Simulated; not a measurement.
# Na3Cl3, r2SCAN: a self-consistent calculation at fixed positions

Program: an electronic-structure code (development build), plane waves with its own PAW datasets. The cell is a slab in vacuum. It was generated, and needn't be a real material.

## Input

Lengths are in Å, energies in eV and positions fractional. Keys for the starting density, mixing and convergence are left out.

```yaml
crystal:
  lattice:
    - [3.91465, 0.0, 0.0]
    - [0.008681, -3.931197, 0.0]
    - [0.0, 0.0, 22.89620427]
  atoms:
    - { symbol: Na, position: [0.25464, 0.76778, 0.38296519] }
    - { symbol: Na, position: [0.783922, 0.277332, 0.50844835] }
    - { symbol: Na, position: [0.254643, 0.726955, 0.62875943] }
    - { symbol: Cl, position: [0.730979, 0.276789, 0.37124057] }
    - { symbol: Cl, position: [0.287002, 0.705483, 0.49976764] }
    - { symbol: Cl, position: [0.711689, 0.234302, 0.62287703] }
kpoints:
  mp_grid: { grid: [5, 5, 1], shift: [0.5, 0.0, 0.0] }
magnetization:
  spin_polarized: false
scf:
  occupations: { method: fermi_dirac }
  lower_state_search: "off"
hamiltonian:
  pseudopotentials: { kind: paw }
  xc: r2scan
efield:
  axis: 3
  dipole_correction: true
basis:
  ecutwfc: 500
```

## Result

- Free energy: -7728.3099 eV per cell, -1288.0517 eV per atom (its zero depends on the PAW datasets)
- Energy extrapolated to zero smearing: -7728.3099 eV per cell
- Valence electrons: 48
- k-points at the start of the run: 13
- Spin: not polarised

Electrons near each atom are the smooth valence density's integral over a sphere (radii in Å: Na 1.40, Cl 1.28). The spheres may overlap, only waves up to 11 Å⁻¹ are summed, and the values aren't ionic charges.

| Atom | Electrons |
|---|---|
| Na 1 | 8.25 |
| Na 2 | 8.32 |
| Na 3 | 8.24 |
| Cl 4 | 6.24 |
| Cl 5 | 6.28 |
| Cl 6 | 6.27 |

Long-wave Fourier components of the smooth valence density, as its integral over the cell times exp(-iG·r), in electrons:

| h k l | d, Å | Re | Im |
|---|---|---|---|
| 0 0 1 | 22.896 | -38.4 | 0.70 |
| 0 0 2 | 11.448 | 15.7 | -0.91 |
| 0 0 3 | 7.632 | 5.79 | 0.57 |
| 0 0 4 | 5.724 | -13.9 | -0.19 |
| 0 0 5 | 4.579 | 5.97 | 0.54 |
| 0 1 0 | 3.931 | -3.18 | 2.23 |
| 1 0 0 | 3.915 | -1.75 | -2.56 |
| 0 1 1 | 3.874 | 2.87 | -1.50 |
| 0 1 -1 | 3.874 | 2.97 | -0.60 |
| 1 0 1 | 3.859 | 1.28 | 1.00 |
| 1 0 -1 | 3.859 | 0.91 | 1.64 |
| 0 0 6 | 3.816 | 10.7 | -1.98 |
| 0 1 2 | 3.718 | -3.14 | -1.35 |
| 0 1 -2 | 3.718 | -1.53 | -2.81 |

This state isn't known to be the ground state.
